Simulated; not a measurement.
# V4O6, r2SCAN: a self-consistent calculation at fixed positions

Program: an electronic-structure code (development build), plane waves with its own PAW datasets. The cell is strained, with displaced atoms. It was generated, and needn't be a real material.

## Input

Lengths are in Å, energies in eV and positions fractional. Keys for the starting density, mixing and convergence are left out.

```yaml
crystal:
  lattice:
    - [5.62558617, -0.01581211, 0.07785219]
    - [3.30815651, 4.44832899, 0.04365488]
    - [3.37453201, 1.64319489, 4.33546681]
  atoms:
    - { symbol: V, position: [0.12070096, 0.07729792, 0.11730986], spin: 2.0 }
    - { symbol: V, position: [0.43190206, 0.34800466, 0.38824603], spin: -2.0 }
    - { symbol: V, position: [0.87633866, 0.91442707, 0.89505506], spin: 2.0 }
    - { symbol: V, position: [0.59457887, 0.6040205, 0.62601447], spin: -2.0 }
    - { symbol: O, position: [0.68962197, 0.78935529, 0.26888439] }
    - { symbol: O, position: [0.26076723, 0.68797326, 0.81768999] }
    - { symbol: O, position: [0.82897892, 0.23018505, 0.67954644] }
    - { symbol: O, position: [0.31506056, 0.18173015, 0.72283716] }
    - { symbol: O, position: [0.77640753, 0.26750764, 0.19212078] }
    - { symbol: O, position: [0.19790687, 0.74299265, 0.27963286] }
kpoints:
  mp_grid: { grid: [4, 4, 4], shift: [0.0, 0.0, 0.0] }
magnetization:
  spin_polarized: true
scf:
  occupations: { method: tetrahedron }
hamiltonian:
  pseudopotentials: { kind: paw }
  xc: r2scan
basis:
  ecutwfc: 500
```

## Result

- Free energy: -15063.5721 eV per cell, -1506.3572 eV per atom (its zero depends on the PAW datasets)
- Valence electrons: 88
- k-points at the start of the run: 36
- Spin: collinear
- Total spin moment of the cell: about 0.1 μB

Electrons near each atom are the smooth valence density's integral over a sphere (radii in Å: V 1.40, O 0.95). The spheres may overlap, only waves up to 11 Å⁻¹ are summed, and the values aren't ionic charges. The spin moments are the program's own, from other spheres that don't overlap.

| Atom | Electrons | Spin moment, μB |
|---|---|---|
| V 1 | 16.85 | -0.66 |
| V 2 | 16.63 | -0.73 |
| V 3 | 16.37 | 0.72 |
| V 4 | 16.64 | 0.70 |
| O 5 | 6.19 | -0.08 |
| O 6 | 6.40 | -0.07 |
| O 7 | 6.52 | -0.07 |
| O 8 | 6.31 | 0.07 |
| O 9 | 6.58 | 0.07 |
| O 10 | 6.41 | 0.07 |

Long-wave Fourier components of the smooth valence density, as the integral over the cell of the density times exp(-iG·r), in electrons:

| h k l | d, Å | Re | Im |
|---|---|---|---|
| 1 1 1 | 4.807 | 4.19 | 0.44 |
| 0 0 1 | 4.289 | -0.06 | -0.53 |
| 1 0 0 | 4.180 | -2.38 | 1.24 |
| 0 1 0 | 4.160 | 5.05 | -1.58 |
| 1 0 1 | 3.809 | 17.1 | -2.51 |
| 1 1 0 | 3.730 | 19.2 | -0.01 |
| 0 1 1 | 3.730 | 15.3 | 1.88 |
| 1 1 2 | 2.847 | -36.8 | 0.17 |
| 2 1 1 | 2.782 | -35.1 | -1.41 |
| 1 2 1 | 2.740 | -34.8 | -3.70 |
| 0 1 -1 | 2.562 | 20.0 | 4.80 |
| 1 0 -1 | 2.546 | 21.1 | -0.21 |
| 1 -1 0 | 2.514 | 19.3 | -0.95 |
| 2 1 2 | 2.450 | 1.21 | -1.89 |

This state isn't known to be the ground state.
